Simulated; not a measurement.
# Mn4V2Ga2, a composed functional +U: a self-consistent calculation at fixed positions

Program: an electronic-structure code (development build), plane waves with its own PAW datasets. The cell is strained, with displaced atoms. It was generated, and needn't be a real material.

## Input

Lengths are in Å, energies in eV and positions fractional. Keys for the starting density, mixing and convergence are left out.

```yaml
crystal:
  lattice:
    - [-3.068949, -0.052209, 3.074012]
    - [3.01082, 0.011311, 3.015883]
    - [0.063519, 5.99466, -0.040898]
  atoms:
    - { symbol: Mn, position: [0.993115, 0.512774, 0.247815] }
    - { symbol: Mn, position: [0.507605, 0.026331, 0.746661] }
    - { symbol: Mn, position: [0.001042, 0.535341, 0.752875] }
    - { symbol: Mn, position: [0.501184, 0.002638, 0.255129] }
    - { symbol: V, position: [0.983064, 0.976823, 0.511001] }
    - { symbol: V, position: [0.51558, 0.54297, 0.015426] }
    - { symbol: Ga, position: [0.966291, 0.000927, 0.999522] }
    - { symbol: Ga, position: [0.474409, 0.54054, 0.529211] }
kpoints:
  mp_grid: { grid: [4, 4, 3], shift: [0.5, 0.5, 0.5] }
magnetization:
  spin_polarized: false
scf:
  occupations: { method: fermi_dirac }
  lower_state_search: "off"
hamiltonian:
  pseudopotentials: { kind: paw }
  xc:
    exchange: { pbe: { weight: 1.0, kappa: 1.25, mu: 0.1763 } }
    correlation: pbe
  hubbard:
    projectors: all-electron-ortho-atomic
    sites:
      - { species: Mn, l: d, u_eff: 1.54 }
      - { species: V, l: d, u_eff: 3.58 }
basis:
  ecutwfc: 420
```

## Result

- Free energy: -28862.1467 eV per cell, -3607.7683 eV per atom (its zero depends on the PAW datasets)
- Energy extrapolated to zero smearing: -28861.9570 eV per cell
- Valence electrons: 112
- k-points at the start of the run: 24
- Spin: not polarised

Electrons near each atom are the smooth valence density's integral over a sphere (radii in Å: Mn 1.40, V 1.40, Ga 1.40). The spheres may overlap, only waves up to 11 Å⁻¹ are summed, and the values aren't ionic charges.

| Atom | Electrons |
|---|---|
| Mn 1 | 14.60 |
| Mn 2 | 14.69 |
| Mn 3 | 14.73 |
| Mn 4 | 14.62 |
| V 5 | 12.25 |
| V 6 | 12.23 |
| Ga 7 | 12.37 |
| Ga 8 | 12.39 |

Eigenvalues of the Hubbard occupation matrices (for one spin):

- Mn 1 3d: 0.51 0.53 0.62 0.66 0.68
- Mn 2 3d: 0.50 0.52 0.65 0.66 0.69
- Mn 3 3d: 0.51 0.53 0.64 0.66 0.68
- Mn 4 3d: 0.51 0.53 0.64 0.65 0.67
- V 5 3d: 0.17 0.17 0.49 0.52 0.55
- V 6 3d: 0.16 0.16 0.50 0.52 0.55

Long-wave Fourier components of the smooth valence density, as the integral over the cell of the density times exp(-iG·r), in electrons:

| h k l | d, Å | Re | Im |
|---|---|---|---|
| 0 0 1 | 5.993 | -0.12 | 1.86 |
| 1 0 0 | 4.343 | -0.11 | 3.81 |
| 0 1 0 | 4.261 | 0.78 | 8.35 |
| 1 0 -1 | 3.558 | 1.46 | 3.75 |
| 0 1 1 | 3.482 | 0.13 | -1.41 |
| 1 0 1 | 3.477 | 2.33 | 3.33 |
| 0 1 -1 | 3.464 | 0.57 | -1.16 |
| 1 1 0 | 3.044 | -7.53 | 5.38 |
| 1 -1 0 | 3.039 | -7.71 | 1.92 |
| 0 0 2 | 2.997 | -7.73 | -5.68 |
| 1 -1 -1 | 2.733 | -0.71 | -1.43 |
| 1 1 -1 | 2.729 | 3.89 | -4.05 |
| 1 1 1 | 2.700 | -4.04 | -0.29 |
| 1 -1 1 | 2.688 | 2.20 | 1.48 |

This state isn't known to be the ground state. Spin polarisation was switched off, and a magnetic state may lie much lower.
